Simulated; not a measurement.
# K2Sb2Mn2, PBE with spin-orbit coupling: a self-consistent calculation at fixed positions

Program: an electronic-structure code (development build), plane waves with its own PAW datasets. The cell matches entry 1521901 of the Crystallography Open Database, at 0.983 times its volume per atom.

## Input

Lengths are in Å, energies in eV and positions fractional. Keys for the starting density, mixing and convergence are left out.

```yaml
crystal:
  lattice:
    - [4.602484, 0.0, 0.0]
    - [0.0, 4.602484, 0.0]
    - [0.0, 0.0, 8.074481]
  atoms:
    - { symbol: K, position: [0.0, 0.5, 0.656] }
    - { symbol: K, position: [0.5, 0.0, 0.344] }
    - { symbol: Sb, position: [0.0, 0.5, 0.196] }
    - { symbol: Sb, position: [0.5, 0.0, 0.804] }
    - { symbol: Mn, position: [0.0, 0.0, 0.0], spin: 4.5, spin_axis: [0.80449, -0.59053, -0.0638] }
    - { symbol: Mn, position: [0.5, 0.5, 0.0], spin: 4.5, spin_axis: [0.80579, 0.37075, 0.46178] }
kpoints:
  mp_grid: { grid: [4, 4, 3], shift: [0.0, 0.0, 0.0] }
magnetization:
  noncollinear: true
  spin_orbit: true
scf:
  occupations: { method: fermi_dirac }
hamiltonian:
  pseudopotentials: { kind: paw_fr }
  xc: pbe
basis:
  ecutwfc: 420
```

## Result

- Free energy: -23848.8466 eV per cell, -3974.8078 eV per atom (its zero depends on the PAW datasets)
- Energy extrapolated to zero smearing: -23848.8407 eV per cell
- Valence electrons: 78
- k-points at the start of the run: 48
- Spin: spinor wavefunctions
- Total spin moment of the cell: about (0.0, 0.0, 0.0) μB

Electrons near each atom are the smooth valence density's integral over a sphere (radii in Å: K 1.40, Sb 1.40, Mn 1.40). The spheres may overlap, only waves up to 11 Å⁻¹ are summed, and the values aren't ionic charges. The spin moments are the program's own, under a smooth weight round each atom that overlaps its neighbours', so an atom can show some of a neighbour's spin and they needn't add up to the total.

| Atom | Electrons | Spin moment (x, y, z), μB |
|---|---|---|
| K 1 | 7.86 | 0.00, 0.00, 0.00 |
| K 2 | 7.86 | 0.00, 0.00, 0.00 |
| Sb 3 | 13.25 | 0.00, 0.00, 0.00 |
| Sb 4 | 13.25 | 0.00, 0.00, 0.00 |
| Mn 5 | 14.02 | 0.00, -0.08, -3.64 |
| Mn 6 | 14.02 | -0.01, 0.08, 3.64 |

Long-wave Fourier components of the smooth valence density, as its integral over the cell times exp(-iG·r), in electrons:

| h k l | d, Å | Re | Im |
|---|---|---|---|
| 0 0 1 | 8.075 | 28.5 | 0.00 |
| 0 0 2 | 4.037 | 1.89 | 0.00 |
| 0 1 1 | 3.998 | 0.00 | 10.3 |
| 0 1 -1 | 3.998 | 0.00 | -10.3 |
| 1 0 1 | 3.998 | 0.00 | -10.3 |
| 1 0 -1 | 3.998 | 0.00 | 10.3 |
| 1 1 0 | 3.254 | -8.26 | 0.00 |
| 1 -1 0 | 3.254 | -8.26 | 0.00 |
| 0 1 2 | 3.035 | 0.00 | 20.6 |
| 0 1 -2 | 3.035 | 0.00 | -20.6 |
| 1 0 2 | 3.035 | 0.00 | -20.6 |
| 1 0 -2 | 3.035 | 0.00 | 20.6 |
| 1 1 1 | 3.018 | 20.5 | 0.00 |
| 1 1 -1 | 3.018 | 20.5 | 0.00 |

This state isn't known to be the ground state.
